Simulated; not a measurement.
# Gd2Ag4, a composed functional: a self-consistent calculation at fixed positions

Program: an electronic-structure code (development build), plane waves with its own PAW datasets. The cell is a known structure type with other elements put in, at an estimated volume. It was generated, and needn't be a real material.

## Input

Lengths are in Å, energies in eV and positions fractional. Keys for the starting density, mixing and convergence are left out.

```yaml
crystal:
  lattice:
    - [0.0, 3.946061, 3.946061]
    - [3.946061, 0.0, 3.946061]
    - [3.946061, 3.946061, 0.0]
  atoms:
    - { symbol: Gd, position: [0.0, 0.0, 0.0] }
    - { symbol: Gd, position: [0.25, 0.25, 0.25] }
    - { symbol: Ag, position: [0.625, 0.625, 0.625] }
    - { symbol: Ag, position: [0.125, 0.625, 0.625] }
    - { symbol: Ag, position: [0.625, 0.625, 0.125] }
    - { symbol: Ag, position: [0.625, 0.125, 0.625] }
kpoints:
  mp_grid: { grid: [2, 2, 2], shift: [0, 0, 0] }
magnetization:
  spin_polarized: false
scf:
  occupations: { method: fermi_dirac }
hamiltonian:
  pseudopotentials: { kind: paw }
  xc: { exchange: pbesol, correlation: pbesol, exx: { coeff: 0.438 } }
basis:
  ecutwfc: 420
```

## Result

The hybrid ran on the mesh above. Its free energy and density were then corrected to a 4×4×4 mesh, by adding the change that a PBEsol run showed between the two meshes.

- Free energy: -48782.8487 eV per cell, -8130.4748 eV per atom (its zero depends on the PAW datasets)
- Valence electrons: 112
- Spin: not polarised

Electrons near each atom are the smooth valence density's integral over a sphere (radii in Å: Gd 1.40, Ag 1.40). The spheres may overlap, only waves up to 11 Å⁻¹ are summed, and the values aren't ionic charges.

| Atom | Electrons |
|---|---|
| Gd 1 | 15.96 |
| Gd 2 | 15.96 |
| Ag 3 | 18.27 |
| Ag 4 | 18.27 |
| Ag 5 | 18.24 |
| Ag 6 | 18.27 |

Long-wave Fourier components of the smooth valence density, as its integral over the cell times exp(-iG·r), in electrons:

| h k l | d, Å | Re | Im |
|---|---|---|---|
| 0 1 0 | 4.556 | -8.55 | 8.55 |
| 1 0 0 | 4.556 | -8.55 | 8.55 |
| 0 0 1 | 4.556 | -8.47 | 8.47 |
| 1 1 1 | 4.556 | -8.55 | -8.55 |
| 1 1 0 | 3.946 | 0.00 | -0.07 |
| 0 1 1 | 3.946 | 0.00 | 0.07 |
| 1 0 1 | 3.946 | 0.00 | 0.07 |
| 1 -1 0 | 2.790 | 20.0 | 0.00 |
| 0 1 -1 | 2.790 | 20.2 | 0.00 |
| 1 0 -1 | 2.790 | 20.2 | 0.00 |
| 1 2 1 | 2.790 | 20.0 | 0.00 |
| 2 1 1 | 2.790 | 20.0 | 0.00 |
| 1 1 2 | 2.790 | 20.2 | 0.00 |
| 0 2 1 | 2.380 | 23.2 | 23.2 |

This state isn't known to be the ground state.
